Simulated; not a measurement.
# Bi4Re2, PBE: a self-consistent calculation at fixed positions

Program: an electronic-structure code (development build), plane waves with its own PAW datasets. The cell is a known structure type with other elements put in, at an estimated volume. It was generated, and needn't be a real material.

## Input

Lengths are in Å, energies in eV and positions fractional. Keys for the starting density, mixing and convergence are left out.

```yaml
crystal:
  lattice:
    - [6.218089, 0.0, 0.0]
    - [0.0, 6.997453, 0.0]
    - [0.0, 0.0, 3.36147]
  atoms:
    - { symbol: Bi, position: [0.18, 0.36, 0.0] }
    - { symbol: Bi, position: [0.82, 0.64, 0.0] }
    - { symbol: Bi, position: [0.68, 0.14, 0.5] }
    - { symbol: Bi, position: [0.32, 0.86, 0.5] }
    - { symbol: Re, position: [0.0, 0.0, 0.0] }
    - { symbol: Re, position: [0.5, 0.5, 0.5] }
kpoints:
  mp_grid: { grid: [3, 3, 5], shift: [0.0, 0.0, 0.5] }
magnetization:
  spin_polarized: false
scf:
  occupations: { method: methfessel_paxton, width: 0.0485 }
  lower_state_search: "off"
hamiltonian:
  pseudopotentials: { kind: paw }
  xc: pbe
basis:
  ecutwfc: 420
```

## Result

- Free energy: -71318.1593 eV per cell, -11886.3599 eV per atom (its zero depends on the PAW datasets)
- Energy extrapolated to zero smearing: -71318.1582 eV per cell
- Valence electrons: 90
- k-points at the start of the run: 12
- Spin: not polarised

Electrons near each atom are the smooth valence density's integral over a sphere (radii in Å: Bi 1.40, Re 1.40). The spheres may overlap, only waves up to 11 Å⁻¹ are summed, and the values aren't ionic charges.

| Atom | Electrons |
|---|---|
| Bi 1 | 13.00 |
| Bi 2 | 13.00 |
| Bi 3 | 13.00 |
| Bi 4 | 13.00 |
| Re 5 | 13.60 |
| Re 6 | 13.60 |

Long-wave Fourier components of the smooth valence density, as its integral over the cell times exp(-iG·r), in electrons:

| h k l | d, Å | Re | Im |
|---|---|---|---|
| 1 1 0 | 4.648 | 11.0 | 0.00 |
| 1 -1 0 | 4.648 | 11.0 | 0.00 |
| 0 2 0 | 3.499 | 12.2 | 0.00 |
| 2 0 0 | 3.109 | -3.90 | 0.00 |
| 1 2 0 | 3.049 | 28.5 | 0.00 |
| 1 -2 0 | 3.049 | -28.5 | 0.00 |
| 0 1 1 | 3.030 | -3.66 | 0.00 |
| 0 1 -1 | 3.030 | -3.66 | 0.00 |
| 1 0 1 | 2.957 | 29.5 | 0.00 |
| 1 0 -1 | 2.957 | 29.5 | 0.00 |
| 2 1 0 | 2.841 | -17.6 | 0.00 |
| 2 -1 0 | 2.841 | 17.6 | 0.00 |
| 1 1 1 | 2.724 | -19.6 | 0.00 |
| 1 1 -1 | 2.724 | -19.6 | 0.00 |

This state isn't known to be the ground state.
